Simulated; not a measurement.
# In8P8, PBE: a self-consistent calculation at fixed positions

Program: an electronic-structure code (development build), plane waves with its own PAW datasets. The cell is a crystal's, with a point defect. It was generated, and needn't be a real material.

## Input

Lengths are in Å, energies in eV and positions fractional. Keys for the starting density, mixing and convergence are left out.

```yaml
crystal:
  lattice:
    - [-2.90727, 5.752001, 2.771761]
    - [5.911113, -0.096462, 5.833019]
    - [2.89991, 5.841103, -2.957325]
  atoms:
    - { symbol: In, position: [0.010266, 0.958811, 0.003924] }
    - { symbol: In, position: [0.959987, 0.511828, 0.990581] }
    - { symbol: P, position: [0.493759, 0.503079, 0.478161] }
    - { symbol: In, position: [0.470248, 0.750841, 0.999747] }
    - { symbol: In, position: [0.492976, 0.037524, 0.525517] }
    - { symbol: In, position: [0.518922, 0.20953, 0.974828] }
    - { symbol: In, position: [0.992367, 0.22146, 0.495004] }
    - { symbol: In, position: [0.01871, 0.76549, 0.515289] }
    - { symbol: P, position: [0.112388, 0.257236, 0.123239] }
    - { symbol: P, position: [0.135429, 0.721364, 0.119809] }
    - { symbol: P, position: [0.61616, 0.742126, 0.643963] }
    - { symbol: In, position: [0.615234, 0.991765, 0.097553] }
    - { symbol: P, position: [0.606053, 0.271666, 0.607818] }
    - { symbol: P, position: [0.619166, 0.472324, 0.114859] }
    - { symbol: P, position: [0.103819, 0.485425, 0.61199] }
    - { symbol: P, position: [0.132873, 0.966824, 0.615327] }
kpoints:
  mp_grid: { grid: [3, 2, 3], shift: [0.0, 0.5, 0.0] }
magnetization:
  spin_polarized: false
scf:
  occupations: { method: fermi_dirac }
  lower_state_search: "off"
hamiltonian:
  pseudopotentials: { kind: paw }
  xc: pbe
basis:
  ecutwfc: 420
```

## Result

- Free energy: -50821.5361 eV per cell, -3176.3460 eV per atom (its zero depends on the PAW datasets)
- Energy extrapolated to zero smearing: -50821.4691 eV per cell
- Valence electrons: 144
- k-points at the start of the run: 9
- Spin: not polarised

Electrons near each atom are the smooth valence density's integral over a sphere (radii in Å: In 1.40, P 1.39). The spheres may overlap, only waves up to 11 Å⁻¹ are summed, and the values aren't ionic charges.

| Atom | Electrons |
|---|---|
| In 1 | 11.59 |
| In 2 | 11.72 |
| P 3 | 4.21 |
| In 4 | 11.93 |
| In 5 | 11.70 |
| In 6 | 11.83 |
| In 7 | 11.53 |
| In 8 | 11.84 |
| P 9 | 4.39 |
| P 10 | 4.85 |
| P 11 | 4.39 |
| In 12 | 12.03 |
| P 13 | 4.73 |
| P 14 | 4.61 |
| P 15 | 4.44 |
| P 16 | 5.01 |

Long-wave Fourier components of the smooth valence density, as its integral over the cell times exp(-iG·r), in electrons:

| h k l | d, Å | Re | Im |
|---|---|---|---|
| 0 1 0 | 8.302 | 19.0 | 2.07 |
| 0 0 1 | 6.740 | 14.2 | 0.25 |
| 1 0 0 | 6.601 | 1.14 | 4.26 |
| 1 0 1 | 5.794 | -10.4 | 7.57 |
| 0 1 -1 | 5.239 | -0.74 | 8.35 |
| 1 -1 0 | 5.230 | -17.7 | -4.52 |
| 0 1 1 | 5.227 | -1.57 | 4.47 |
| 1 1 0 | 5.106 | -7.13 | 6.63 |
| 1 -1 1 | 4.805 | 1.98 | 2.87 |
| 1 1 1 | 4.700 | -1.98 | 1.98 |
| 0 2 0 | 4.151 | -0.72 | -3.64 |
| 1 0 -1 | 4.078 | -13.0 | 5.72 |
| 1 -1 -1 | 3.680 | -9.85 | 1.92 |
| 1 1 -1 | 3.640 | -2.01 | 1.87 |

This state isn't known to be the ground state.
